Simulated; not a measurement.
# Sc2Fe2N6, a composed functional: a self-consistent calculation at fixed positions

Program: an electronic-structure code (development build), plane waves with its own PAW datasets. The cell is a known structure type with other elements put in, at an estimated volume. It was generated, and needn't be a real material.

## Input

Lengths are in Å, energies in eV and positions fractional. Keys for the starting density, mixing and convergence are left out.

```yaml
crystal:
  lattice:
    - [2.61189697, 4.52393804, 0.0]
    - [-2.61189697, 4.52393804, 0.0]
    - [0.0, -3.01595539, 4.66956124]
  atoms:
    - { symbol: Sc, position: [0.2105, 0.2105, 0.6315] }
    - { symbol: Sc, position: [0.7105, 0.7105, 0.1315] }
    - { symbol: Fe, position: [0.0, 0.0, 0.0] }
    - { symbol: Fe, position: [0.5, 0.5, 0.5] }
    - { symbol: "N", position: [0.1205, 0.3997, 0.3135] }
    - { symbol: "N", position: [0.7933, 0.1205, 0.3135] }
    - { symbol: "N", position: [0.3997, 0.7933, 0.3135] }
    - { symbol: "N", position: [0.2933, 0.8997, 0.8135] }
    - { symbol: "N", position: [0.8997, 0.6205, 0.8135] }
    - { symbol: "N", position: [0.6205, 0.2933, 0.8135] }
kpoints:
  mp_grid: { grid: [4, 4, 4], shift: [0.0, 0.0, 0.5] }
magnetization:
  spin_polarized: false
scf:
  occupations: { method: fermi_dirac }
  lower_state_search: "off"
hamiltonian:
  pseudopotentials: { kind: paw }
  xc: { exchange: rpw86, correlation: vwn5 }
basis:
  ecutwfc: 420
```

## Result

- Free energy: -15795.2342 eV per cell, -1579.5234 eV per atom (its zero depends on the PAW datasets)
- Energy extrapolated to zero smearing: -15795.0769 eV per cell
- Valence electrons: 84
- k-points at the start of the run: 10
- Spin: not polarised

Electrons near each atom are the smooth valence density's integral over a sphere (radii in Å: Sc 1.40, Fe 1.40, N 1.02). The spheres may overlap, only waves up to 11 Å⁻¹ are summed, and the values aren't ionic charges.

| Atom | Electrons |
|---|---|
| Sc 1 | 10.25 |
| Sc 2 | 10.25 |
| Fe 3 | 16.11 |
| Fe 4 | 16.11 |
| N 5 | 4.79 |
| N 6 | 4.79 |
| N 7 | 4.79 |
| N 8 | 4.79 |
| N 9 | 4.79 |
| N 10 | 4.79 |

Long-wave Fourier components of the smooth valence density, as its integral over the cell times exp(-iG·r), in electrons:

| h k l | d, Å | Re | Im |
|---|---|---|---|
| 1 1 0 | 3.800 | 13.8 | -9.48 |
| 1 0 -1 | 3.800 | 13.8 | 9.48 |
| 0 1 -1 | 3.800 | 13.8 | 9.48 |
| 1 0 1 | 2.769 | 25.7 | 9.73 |
| 0 1 1 | 2.769 | 25.7 | 9.73 |
| 1 1 -2 | 2.769 | 25.7 | -9.73 |
| 2 1 -1 | 2.612 | 23.4 | 0.00 |
| 1 2 -1 | 2.612 | 23.4 | 0.00 |
| 1 -1 0 | 2.612 | 23.4 | 0.00 |
| 0 0 2 | 2.335 | 7.30 | 1.48 |
| 1 2 -2 | 2.280 | -11.8 | -4.97 |
| 2 1 0 | 2.280 | -11.8 | 4.97 |
| 2 1 -2 | 2.280 | 11.8 | 4.97 |
| 1 2 0 | 2.280 | 11.8 | -4.97 |

This state isn't known to be the ground state.
